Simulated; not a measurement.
# O8La4AuLi, a composed functional: a self-consistent calculation at fixed positions

Program: an electronic-structure code (development build), plane waves with its own PAW datasets. The cell matches entry 1510248 of the Crystallography Open Database, at 1.003 times its volume per atom.

## Input

Lengths are in Å, energies in eV and positions fractional. Keys for the starting density, mixing and convergence are left out.

```yaml
crystal:
  lattice:
    - [-5.77281891, 0.0, 0.0]
    - [0.0, -2.88335685, 6.23816542]
    - [0.0, 2.88335685, 6.23816542]
  atoms:
    - { symbol: O, position: [0.747, 0.7532, 0.2468] }
    - { symbol: O, position: [0.253, 0.2468, 0.7532] }
    - { symbol: O, position: [0.747, 0.2468, 0.7532] }
    - { symbol: O, position: [0.253, 0.7532, 0.2468] }
    - { symbol: La, position: [0.0, 0.14907, 0.14907] }
    - { symbol: La, position: [0.0, 0.85093, 0.85093] }
    - { symbol: La, position: [0.5, 0.35036, 0.35036] }
    - { symbol: La, position: [0.5, 0.64964, 0.64964] }
    - { symbol: Au, position: [0.5, 0.0, 0.0] }
    - { symbol: O, position: [0.7508, 0.0, 0.5] }
    - { symbol: O, position: [0.2492, 0.5, 0.0] }
    - { symbol: O, position: [0.2492, 0.0, 0.5] }
    - { symbol: O, position: [0.7508, 0.5, 0.0] }
    - { symbol: Li, position: [0.0, 0.5, 0.5] }
kpoints:
  mp_grid: { grid: [3, 4, 4], shift: [0.0, 0.5, 0.5] }
magnetization:
  spin_polarized: false
scf:
  occupations: { method: gaussian, width: 0.2379 }
  lower_state_search: "off"
hamiltonian:
  pseudopotentials: { kind: paw }
  xc:
    exchange: { pbe: { weight: 1.0, kappa: 0.537, mu: 0.2512 } }
    correlation: lda
basis:
  ecutwfc: 420
```

## Result

- Free energy: -43449.7931 eV per cell, -3103.5567 eV per atom (its zero depends on the PAW datasets)
- Energy extrapolated to zero smearing: -43449.7931 eV per cell
- Valence electrons: 114
- k-points at the start of the run: 12
- Spin: not polarised

Electrons near each atom are the smooth valence density's integral over a sphere (radii in Å: O 0.95, La 1.40, Au 1.40, Li 1.40). The spheres may overlap, only waves up to 11 Å⁻¹ are summed, and the values aren't ionic charges.

| Atom | Electrons |
|---|---|
| O 1 | 5.68 |
| O 2 | 5.68 |
| O 3 | 5.68 |
| O 4 | 5.68 |
| La 5 | 8.27 |
| La 6 | 8.27 |
| La 7 | 8.27 |
| La 8 | 8.27 |
| Au 9 | 18.25 |
| O 10 | 5.74 |
| O 11 | 5.74 |
| O 12 | 5.74 |
| O 13 | 5.74 |
| Li 14 | 3.09 |

Long-wave Fourier components of the smooth valence density, as its integral over the cell times exp(-iG·r), in electrons:

| h k l | d, Å | Re | Im |
|---|---|---|---|
| 0 1 1 | 6.238 | 8.87 | 0.00 |
| 1 0 0 | 5.773 | -14.2 | 0.00 |
| 0 0 1 | 5.235 | 14.0 | 0.00 |
| 0 1 0 | 5.235 | 14.0 | 0.00 |
| 1 1 1 | 4.237 | -12.7 | 0.00 |
| 1 -1 -1 | 4.237 | -12.7 | 0.00 |
| 1 0 1 | 3.878 | -2.15 | 0.00 |
| 1 0 -1 | 3.878 | -2.15 | 0.00 |
| 1 1 0 | 3.878 | -2.15 | 0.00 |
| 1 -1 0 | 3.878 | -2.15 | 0.00 |
| 0 1 2 | 3.373 | 11.0 | 0.00 |
| 0 2 1 | 3.373 | 11.0 | 0.00 |
| 0 2 2 | 3.119 | 37.2 | 0.00 |
| 1 1 2 | 2.912 | -27.9 | 0.00 |

This state isn't known to be the ground state.
